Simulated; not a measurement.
# Cu6P2S8, a composed functional: a self-consistent calculation at fixed positions

Program: an electronic-structure code (development build), plane waves with its own PAW datasets. The cell is a crystal's, with a point defect. It was generated, and needn't be a real material.

## Input

Lengths are in Å, energies in eV and positions fractional. Keys for the starting density, mixing and convergence are left out.

```yaml
crystal:
  lattice:
    - [7.314552, -0.119088, -0.017218]
    - [-0.103666, 6.570123, -0.065702]
    - [-0.014364, -0.062965, 5.866584]
  atoms:
    - { symbol: Cu, position: [0.717049, 0.169965, 0.067065] }
    - { symbol: Cu, position: [0.763731, 0.81854, 0.595879] }
    - { symbol: Cu, position: [0.253762, 0.170459, 0.064183] }
    - { symbol: Cu, position: [0.257737, 0.832908, 0.5792] }
    - { symbol: P, position: [0.004607, 0.330912, 0.589169] }
    - { symbol: P, position: [0.487197, 0.682544, 0.0917] }
    - { symbol: Cu, position: [0.994913, 0.653307, 0.13364] }
    - { symbol: S, position: [0.506732, 0.36085, 0.577238] }
    - { symbol: S, position: [0.024557, 0.322356, 0.254113] }
    - { symbol: S, position: [0.511979, 0.699711, 0.753913] }
    - { symbol: S, position: [0.991624, 0.627248, 0.719555] }
    - { symbol: S, position: [0.509267, 0.376356, 0.202604] }
    - { symbol: S, position: [0.716611, 0.843313, 0.202908] }
    - { symbol: Cu, position: [0.77009, 0.167435, 0.728234] }
    - { symbol: S, position: [0.24469, 0.836231, 0.22373] }
    - { symbol: S, position: [0.243451, 0.177419, 0.697674] }
kpoints:
  mp_grid: { grid: [3, 3, 3], shift: [0.0, 0.5, 0.0] }
magnetization:
  spin_polarized: false
scf:
  occupations: { method: gaussian, width: 0.0443 }
  lower_state_search: "off"
hamiltonian:
  pseudopotentials: { kind: paw }
  xc: { exchange: rpbe, correlation: pbe }
basis:
  ecutwfc: 420
```

## Result

- Free energy: -48541.2454 eV per cell, -3033.8278 eV per atom (its zero depends on the PAW datasets)
- Energy extrapolated to zero smearing: -48541.2416 eV per cell
- Valence electrons: 172
- k-points at the start of the run: 14
- Spin: not polarised

Electrons near each atom are the smooth valence density's integral over a sphere (radii in Å: Cu 1.40, P 1.39, S 1.32). The spheres may overlap, only waves up to 11 Å⁻¹ are summed, and the values aren't ionic charges.

| Atom | Electrons |
|---|---|
| Cu 1 | 18.90 |
| Cu 2 | 18.76 |
| Cu 3 | 18.78 |
| Cu 4 | 18.81 |
| P 5 | 5.41 |
| P 6 | 5.42 |
| Cu 7 | 18.63 |
| S 8 | 5.34 |
| S 9 | 5.68 |
| S 10 | 5.71 |
| S 11 | 5.56 |
| S 12 | 5.59 |
| S 13 | 5.58 |
| Cu 14 | 18.97 |
| S 15 | 5.64 |
| S 16 | 5.55 |

Long-wave Fourier components of the smooth valence density, as the integral over the cell of the density times exp(-iG·r), in electrons:

| h k l | d, Å | Re | Im |
|---|---|---|---|
| 1 0 0 | 7.312 | 11.0 | 12.7 |
| 0 1 0 | 6.566 | 22.1 | 0.17 |
| 0 0 1 | 5.866 | 8.46 | 6.20 |
| 1 -1 0 | 4.965 | -17.6 | -6.28 |
| 1 1 0 | 4.809 | 0.22 | 15.6 |
| 1 0 -1 | 4.587 | 17.7 | 6.62 |
| 1 0 1 | 4.564 | -12.0 | -6.14 |
| 0 1 -1 | 4.420 | -1.85 | -45.2 |
| 0 1 1 | 4.330 | -4.52 | -18.5 |
| 1 -1 1 | 3.813 | -21.7 | -10.4 |
| 1 -1 -1 | 3.767 | 11.9 | -5.98 |
| 1 1 -1 | 3.754 | -13.6 | -5.53 |
| 1 1 1 | 3.685 | -4.07 | 25.6 |
| 2 0 0 | 3.656 | -49.2 | 0.02 |

This state isn't known to be the ground state.
